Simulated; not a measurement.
# GeMg3TlF6, r2SCAN: a self-consistent calculation at fixed positions

Program: an electronic-structure code (development build), plane waves with its own PAW datasets. The cell is a stack of two films. It was generated, and needn't be a real material.

## Input

Lengths are in Å, energies in eV and positions fractional. Keys for the starting density, mixing and convergence are left out.

```yaml
crystal:
  lattice:
    - [4.922266, -0.003884, -0.057172]
    - [2.45763, 4.502798, -0.001647]
    - [-0.100839, 0.052704, 8.762774]
  atoms:
    - { symbol: Ge, position: [0.242709, 0.847745, 0.184862] }
    - { symbol: Mg, position: [0.568648, 0.163343, 0.266894] }
    - { symbol: Mg, position: [0.966052, 0.465237, 0.09534] }
    - { symbol: Mg, position: [0.064438, 0.086237, 0.481666] }
    - { symbol: Tl, position: [0.407041, 0.412121, 0.771366] }
    - { symbol: F, position: [0.078104, 0.765625, 0.628258] }
    - { symbol: F, position: [0.511503, 0.839822, 0.410942] }
    - { symbol: F, position: [0.626548, 0.637437, 0.851657] }
    - { symbol: F, position: [0.708708, 0.072143, 0.927382] }
    - { symbol: F, position: [0.675814, 0.268945, 0.535722] }
    - { symbol: F, position: [0.184281, 0.174742, 0.701582] }
kpoints:
  mp_grid: { grid: [4, 4, 2], shift: [0.5, 0.5, 0.5] }
magnetization:
  spin_polarized: false
scf:
  occupations: { method: fermi_dirac, width: 0.0704 }
  lower_state_search: "off"
hamiltonian:
  pseudopotentials: { kind: paw }
  xc: r2scan
basis:
  ecutwfc: 500
```

## Result

- Free energy: -26400.9461 eV per cell, -2400.0860 eV per atom (its zero depends on the PAW datasets)
- Energy extrapolated to zero smearing: -26400.9243 eV per cell
- Valence electrons: 99
- k-points at the start of the run: 16
- Spin: not polarised

Electrons near each atom are the smooth valence density's integral over a sphere (radii in Å: Ge 1.40, Mg 1.40, Tl 1.40, F 0.96). The spheres may overlap, only waves up to 11 Å⁻¹ are summed, and the values aren't ionic charges.

| Atom | Electrons |
|---|---|
| Ge 1 | 12.70 |
| Mg 2 | 8.74 |
| Mg 3 | 8.61 |
| Mg 4 | 9.72 |
| Tl 5 | 11.28 |
| F 6 | 6.72 |
| F 7 | 6.70 |
| F 8 | 6.69 |
| F 9 | 6.67 |
| F 10 | 6.77 |
| F 11 | 6.72 |

Long-wave Fourier components of the smooth valence density, as its integral over the cell times exp(-iG·r), in electrons:

| h k l | d, Å | Re | Im |
|---|---|---|---|
| 0 0 1 | 8.761 | -4.77 | 1.93 |
| 0 1 0 | 4.505 | 9.94 | -6.41 |
| 0 0 2 | 4.380 | -8.92 | -6.03 |
| 1 0 0 | 4.321 | -6.21 | -6.48 |
| 1 1 0 | 4.316 | 12.4 | -2.44 |
| 0 1 1 | 4.026 | -5.47 | -7.71 |
| 0 1 -1 | 3.987 | -19.5 | 18.7 |
| 1 0 -1 | 3.916 | -0.26 | 5.77 |
| 1 1 -1 | 3.894 | -1.17 | 1.83 |
| 1 1 1 | 3.850 | -16.9 | 4.58 |
| 1 0 1 | 3.836 | -2.88 | 4.00 |
| 0 1 2 | 3.159 | 6.09 | 2.62 |
| 0 1 -2 | 3.122 | 3.05 | -6.32 |
| 1 0 -2 | 3.117 | 30.6 | 40.1 |

This state isn't known to be the ground state.
